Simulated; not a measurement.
# As2K2F12, PBE: a self-consistent calculation at fixed positions

Program: an electronic-structure code (development build), plane waves with its own PAW datasets. The cell is a known structure type with other elements put in, then strained and with its atoms displaced. It was generated, and needn't be a real material.

## Input

Lengths are in Å, energies in eV and positions fractional. Keys for the starting density, mixing and convergence are left out.

```yaml
crystal:
  lattice:
    - [5.215663, 0.007016, -0.001009]
    - [0.007016, 5.214823, 0.003259]
    - [-0.001935, 0.006253, 10.001294]
  atoms:
    - { symbol: As, position: [0.010011, 0.974811, 0.24053] }
    - { symbol: As, position: [0.986644, 0.991696, 0.745916] }
    - { symbol: K, position: [0.476973, 0.45756, 0.983338] }
    - { symbol: K, position: [0.478401, 0.533957, 0.487419] }
    - { symbol: F, position: [0.276668, 0.680365, 0.249333] }
    - { symbol: F, position: [0.731979, 0.725631, 0.740881] }
    - { symbol: F, position: [0.740045, 0.329856, 0.248214] }
    - { symbol: F, position: [0.30606, 0.255387, 0.755388] }
    - { symbol: F, position: [0.283444, 0.169923, 0.108165] }
    - { symbol: F, position: [0.119647, 0.744931, 0.89229] }
    - { symbol: F, position: [0.721363, 0.85952, 0.113596] }
    - { symbol: F, position: [0.873407, 0.268959, 0.908485] }
    - { symbol: F, position: [0.675173, 0.112787, 0.620708] }
    - { symbol: F, position: [0.849739, 0.715181, 0.412913] }
    - { symbol: F, position: [0.286532, 0.825007, 0.623978] }
    - { symbol: F, position: [0.101551, 0.225701, 0.405018] }
kpoints:
  mp_grid: { grid: [4, 4, 2], shift: [0.5, 0.5, 0.5] }
magnetization:
  spin_polarized: false
scf:
  occupations: { method: fermi_dirac }
  lower_state_search: "off"
hamiltonian:
  pseudopotentials: { kind: paw }
  xc: pbe
basis:
  ecutwfc: 420
```

## Result

- Free energy: -22480.2393 eV per cell, -1405.0150 eV per atom (its zero depends on the PAW datasets)
- Energy extrapolated to zero smearing: -22480.0956 eV per cell
- Valence electrons: 132
- k-points at the start of the run: 16
- Spin: not polarised

Electrons near each atom are the smooth valence density's integral over a sphere (radii in Å: As 1.40, K 1.40, F 0.96). The spheres may overlap, only waves up to 11 Å⁻¹ are summed, and the values aren't ionic charges.

| Atom | Electrons |
|---|---|
| As 1 | 13.37 |
| As 2 | 13.62 |
| K 3 | 7.92 |
| K 4 | 7.92 |
| F 5 | 6.55 |
| F 6 | 6.60 |
| F 7 | 6.48 |
| F 8 | 6.53 |
| F 9 | 6.56 |
| F 10 | 6.57 |
| F 11 | 6.54 |
| F 12 | 6.53 |
| F 13 | 6.52 |
| F 14 | 6.53 |
| F 15 | 6.56 |
| F 16 | 6.53 |

Long-wave Fourier components of the smooth valence density, as its integral over the cell times exp(-iG·r), in electrons:

| h k l | d, Å | Re | Im |
|---|---|---|---|
| 0 0 1 | 10.001 | 0.64 | 1.54 |
| 1 0 0 | 5.216 | 17.5 | -0.22 |
| 0 1 0 | 5.215 | 17.4 | 3.17 |
| 0 0 2 | 5.001 | -24.2 | -1.59 |
| 0 1 1 | 4.626 | -0.52 | -0.89 |
| 1 0 -1 | 4.625 | 2.06 | 1.19 |
| 1 0 1 | 4.624 | 1.07 | -3.82 |
| 0 1 -1 | 4.622 | 0.47 | -10.8 |
| 1 1 0 | 3.693 | 27.1 | 4.20 |
| 1 -1 0 | 3.683 | 30.7 | -1.98 |
| 0 1 2 | 3.612 | -22.9 | -22.3 |
| 1 0 -2 | 3.610 | -23.2 | -18.4 |
| 1 0 2 | 3.609 | -23.1 | 17.2 |
| 0 1 -2 | 3.607 | -27.1 | 14.7 |

This state isn't known to be the ground state.
